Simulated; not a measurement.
# Si2Au2Cr2, r2SCAN: a self-consistent calculation at fixed positions

Program: an electronic-structure code (development build), plane waves with its own PAW datasets. The cell is disordered. It was generated, and needn't be a real material.

## Input

Lengths are in Å, energies in eV and positions fractional. Keys for the starting density, mixing and convergence are left out.

```yaml
crystal:
  lattice:
    - [4.610197, -1.317887, -0.16627]
    - [0.043006, 4.735447, -0.841545]
    - [-0.456933, -0.813342, 4.55036]
  atoms:
    - { symbol: Si, position: [0.016264, 0.265376, 0.067305] }
    - { symbol: Si, position: [0.516037, 0.534124, 0.298511] }
    - { symbol: Au, position: [0.369095, 0.368935, 0.727445] }
    - { symbol: Au, position: [0.796231, 0.094954, 0.512234] }
    - { symbol: Cr, position: [0.266742, 0.90828, 0.176387] }
    - { symbol: Cr, position: [0.031544, 0.676305, 0.575893] }
kpoints:
  mp_grid: { grid: [4, 4, 4], shift: [0.5, 0.5, 0.0] }
magnetization:
  spin_polarized: false
scf:
  occupations: { method: fermi_dirac, width: 0.0221 }
  lower_state_search: "off"
hamiltonian:
  pseudopotentials: { kind: paw }
  xc: r2scan
basis:
  ecutwfc: 500
```

## Result

- Free energy: -34366.7064 eV per cell, -5727.7844 eV per atom (its zero depends on the PAW datasets)
- Energy extrapolated to zero smearing: -34366.7033 eV per cell
- Valence electrons: 74
- k-points at the start of the run: 32
- Spin: not polarised

Electrons near each atom are the smooth valence density's integral over a sphere (radii in Å: Si 1.40, Au 1.40, Cr 1.40). The spheres may overlap, only waves up to 11 Å⁻¹ are summed, and the values aren't ionic charges.

| Atom | Electrons |
|---|---|
| Si 1 | 3.64 |
| Si 2 | 3.72 |
| Au 3 | 18.19 |
| Au 4 | 18.20 |
| Cr 5 | 13.39 |
| Cr 6 | 13.44 |

Long-wave Fourier components of the smooth valence density, as its integral over the cell times exp(-iG·r), in electrons:

| h k l | d, Å | Re | Im |
|---|---|---|---|
| 1 0 0 | 4.558 | 4.14 | -10.4 |
| 0 1 0 | 4.303 | 4.30 | -4.47 |
| 0 0 1 | 4.285 | -20.5 | 7.91 |
| 0 1 -1 | 3.853 | -12.7 | 18.6 |
| 1 -1 0 | 3.746 | -1.88 | -1.65 |
| 1 0 -1 | 3.459 | -10.4 | -11.8 |
| 1 -1 1 | 3.106 | 0.72 | 6.19 |
| 1 0 1 | 2.867 | -9.30 | -14.1 |
| 1 1 -1 | 2.802 | 18.1 | -14.8 |
| 1 1 0 | 2.741 | 9.74 | 17.1 |
| 1 -1 -1 | 2.601 | 7.06 | -17.7 |
| 0 1 1 | 2.585 | 7.55 | -12.0 |
| 2 -1 0 | 2.326 | -26.3 | -5.91 |
| 0 2 -1 | 2.305 | 1.09 | 20.7 |

This state isn't known to be the ground state.
